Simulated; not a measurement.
# Ga2Mo6, a composed functional: a self-consistent calculation at fixed positions

Program: an electronic-structure code (development build), plane waves with its own PAW datasets. The cell matches entry 4003974 of the Crystallography Open Database, at 1.029 times its volume per atom.

## Input

Lengths are in Å, energies in eV and positions fractional. Keys for the starting density, mixing and convergence are left out.

```yaml
crystal:
  lattice:
    - [4.986059, 0.0, 0.0]
    - [0.0, 4.986059, 0.0]
    - [0.0, 0.0, 4.986059]
  atoms:
    - { symbol: Ga, position: [0.0, 0.0, 0.0] }
    - { symbol: Ga, position: [0.5, 0.5, 0.5] }
    - { symbol: Mo, position: [0.25, 0.0, 0.5] }
    - { symbol: Mo, position: [0.5, 0.75, 0.0] }
    - { symbol: Mo, position: [0.75, 0.0, 0.5] }
    - { symbol: Mo, position: [0.5, 0.25, 0.0] }
    - { symbol: Mo, position: [0.0, 0.5, 0.75] }
    - { symbol: Mo, position: [0.0, 0.5, 0.25] }
kpoints:
  mp_grid: { grid: [4, 4, 4], shift: [0.0, 0.0, 0.0] }
magnetization:
  spin_polarized: false
scf:
  occupations: { method: methfessel_paxton, width: 0.0217 }
  lower_state_search: "off"
hamiltonian:
  pseudopotentials: { kind: paw }
  xc: { exchange: { rpbe: 0.88, slater: 0.12 }, correlation: pbesol }
basis:
  ecutwfc: 420
```

## Result

- Free energy: -37266.7690 eV per cell, -4658.3461 eV per atom (its zero depends on the PAW datasets)
- Energy extrapolated to zero smearing: -37266.7686 eV per cell
- Valence electrons: 110
- k-points at the start of the run: 10
- Spin: not polarised

Electrons near each atom are the smooth valence density's integral over a sphere (radii in Å: Ga 1.40, Mo 1.40). The spheres may overlap, only waves up to 11 Å⁻¹ are summed, and the values aren't ionic charges.

| Atom | Electrons |
|---|---|
| Ga 1 | 12.54 |
| Ga 2 | 12.54 |
| Mo 3 | 12.78 |
| Mo 4 | 12.78 |
| Mo 5 | 12.78 |
| Mo 6 | 12.78 |
| Mo 7 | 12.78 |
| Mo 8 | 12.78 |

Long-wave Fourier components of the smooth valence density, as its integral over the cell times exp(-iG·r), in electrons:

| h k l | d, Å | Re | Im |
|---|---|---|---|
| 0 1 1 | 3.526 | 1.78 | 0.00 |
| 0 1 -1 | 3.526 | 1.78 | 0.00 |
| 1 0 1 | 3.526 | 1.78 | 0.00 |
| 1 0 -1 | 3.526 | 1.78 | 0.00 |
| 1 1 0 | 3.526 | 1.78 | 0.00 |
| 1 -1 0 | 3.526 | 1.78 | 0.00 |
| 0 0 2 | 2.493 | 28.6 | 0.00 |
| 0 2 0 | 2.493 | 28.6 | 0.00 |
| 2 0 0 | 2.493 | 28.6 | 0.00 |
| 0 1 2 | 2.230 | 20.8 | 0.00 |
| 0 1 -2 | 2.230 | 20.8 | 0.00 |
| 0 2 1 | 2.230 | -20.8 | 0.00 |
| 0 2 -1 | 2.230 | -20.8 | 0.00 |
| 1 0 2 | 2.230 | -20.8 | 0.00 |

This state isn't known to be the ground state.
